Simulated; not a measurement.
# N2Ti2I2, PBE: a self-consistent calculation at fixed positions

Program: an electronic-structure code (development build), plane waves with its own PAW datasets. The cell is strained, with displaced atoms. It was generated, and needn't be a real material.

## Input

Lengths are in Å, energies in eV and positions fractional. Keys for the starting density, mixing and convergence are left out.

```yaml
crystal:
  lattice:
    - [3.889807, -0.008166, 0.03811]
    - [-0.007283, 3.426559, 0.01613]
    - [0.086596, 0.041094, 8.74159]
  atoms:
    - { symbol: "N", position: [0.010372, 0.028336, 0.970517] }
    - { symbol: "N", position: [0.514049, 0.518609, 0.038013] }
    - { symbol: Ti, position: [0.998865, 0.520462, 0.085576] }
    - { symbol: Ti, position: [0.521097, 0.037535, 0.916487] }
    - { symbol: I, position: [0.003607, 0.013219, 0.317085] }
    - { symbol: I, position: [0.48244, 0.494434, 0.669381] }
kpoints:
  mp_grid: { grid: [5, 5, 2], shift: [0.0, 0.0, 0.5] }
magnetization:
  spin_polarized: false
scf:
  occupations: { method: fermi_dirac }
  lower_state_search: "off"
hamiltonian:
  pseudopotentials: { kind: paw }
  xc: pbe
basis:
  ecutwfc: 420
```

## Result

- Free energy: -20799.6136 eV per cell, -3466.6023 eV per atom (its zero depends on the PAW datasets)
- Energy extrapolated to zero smearing: -20799.6060 eV per cell
- Valence electrons: 68
- k-points at the start of the run: 25
- Spin: not polarised

Electrons near each atom are the smooth valence density's integral over a sphere (radii in Å: N 1.02, Ti 1.40, I 1.40). The spheres may overlap, only waves up to 11 Å⁻¹ are summed, and the values aren't ionic charges.

| Atom | Electrons |
|---|---|
| N 1 | 5.04 |
| N 2 | 5.03 |
| Ti 3 | 11.78 |
| Ti 4 | 11.60 |
| I 5 | 15.23 |
| I 6 | 15.18 |

Long-wave Fourier components of the smooth valence density, as its integral over the cell times exp(-iG·r), in electrons:

| h k l | d, Å | Re | Im |
|---|---|---|---|
| 0 0 1 | 8.740 | 14.4 | -0.98 |
| 0 0 2 | 4.370 | 1.01 | -1.88 |
| 1 0 0 | 3.889 | 0.18 | -0.32 |
| 1 0 1 | 3.580 | 1.42 | -25.4 |
| 1 0 -1 | 3.527 | 0.41 | 28.7 |
| 0 1 0 | 3.426 | -0.24 | -2.42 |
| 0 1 1 | 3.200 | 1.87 | -10.4 |
| 0 1 -1 | 3.180 | -0.40 | 9.61 |
| 1 0 2 | 2.934 | -2.64 | 7.44 |
| 0 0 3 | 2.913 | 24.4 | 2.04 |
| 1 0 -2 | 2.877 | -0.06 | -4.70 |
| 0 1 2 | 2.709 | 1.75 | 28.8 |
| 0 1 -2 | 2.684 | -3.77 | -28.3 |
| 1 -1 0 | 2.577 | 10.9 | 0.07 |

This state isn't known to be the ground state.
